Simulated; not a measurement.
# CrF3K, r2SCAN: a self-consistent calculation at fixed positions

Program: an electronic-structure code (development build), plane waves with its own PAW datasets. The cell is a known structure type with other elements put in, at an estimated volume. It was generated, and needn't be a real material.

## Input

Lengths are in Å, energies in eV and positions fractional. Keys for the starting density, mixing and convergence are left out.

```yaml
crystal:
  lattice:
    - [4.1301328, 0.0, 0.0]
    - [0.0, 4.1301328, 0.0]
    - [0.0, 0.0, 4.1301328]
  atoms:
    - { symbol: Cr, position: [0.0, 0.0, 0.0], spin: 3.0 }
    - { symbol: F, position: [0.5, 0.0, 0.0] }
    - { symbol: F, position: [0.0, 0.5, 0.0] }
    - { symbol: F, position: [0.0, 0.0, 0.5] }
    - { symbol: K, position: [0.5, 0.5, 0.5] }
kpoints:
  mp_grid: { grid: [4, 4, 4], shift: [0.0, 0.0, 0.0] }
magnetization:
  spin_polarized: true
scf:
  occupations: { method: fermi_dirac, width: 0.0257 }
hamiltonian:
  pseudopotentials: { kind: paw }
  xc: r2scan
basis:
  ecutwfc: 500
```

## Result

- Free energy: -7360.0184 eV per cell, -1472.0037 eV per atom (its zero depends on the PAW datasets)
- Energy extrapolated to zero smearing: -7360.0126 eV per cell
- Valence electrons: 44
- k-points at the start of the run: 10
- Spin: collinear
- Total spin moment of the cell: about 4.0 μB

Electrons near each atom are the smooth valence density's integral over a sphere (radii in Å: Cr 1.40, F 0.96, K 1.40). The spheres may overlap, only waves up to 11 Å⁻¹ are summed, and the values aren't ionic charges. The spin moments are the program's own, from other spheres that don't overlap.

| Atom | Electrons | Spin moment, μB |
|---|---|---|
| Cr 1 | 13.39 | 3.25 |
| F 2 | 6.76 | 0.03 |
| F 3 | 6.76 | 0.03 |
| F 4 | 6.76 | 0.03 |
| K 5 | 7.83 | 0.00 |

Long-wave Fourier components of the smooth valence density, as its integral over the cell times exp(-iG·r), in electrons:

| h k l | d, Å | Re | Im |
|---|---|---|---|
| 0 0 1 | 4.130 | 10.9 | 0.00 |
| 0 1 0 | 4.130 | 10.9 | 0.00 |
| 1 0 0 | 4.130 | 10.9 | 0.00 |
| 0 1 1 | 2.920 | 8.70 | 0.00 |
| 0 1 -1 | 2.920 | 8.70 | 0.00 |
| 1 0 1 | 2.920 | 8.70 | 0.00 |
| 1 0 -1 | 2.920 | 8.70 | 0.00 |
| 1 1 0 | 2.920 | 8.70 | 0.00 |
| 1 -1 0 | 2.920 | 8.70 | 0.00 |
| 1 1 1 | 2.385 | -10.1 | 0.00 |
| 1 1 -1 | 2.385 | -10.1 | 0.00 |
| 1 -1 1 | 2.385 | -10.1 | 0.00 |
| 1 -1 -1 | 2.385 | -10.1 | 0.00 |
| 0 0 2 | 2.065 | 22.6 | 0.00 |

This state isn't known to be the ground state.
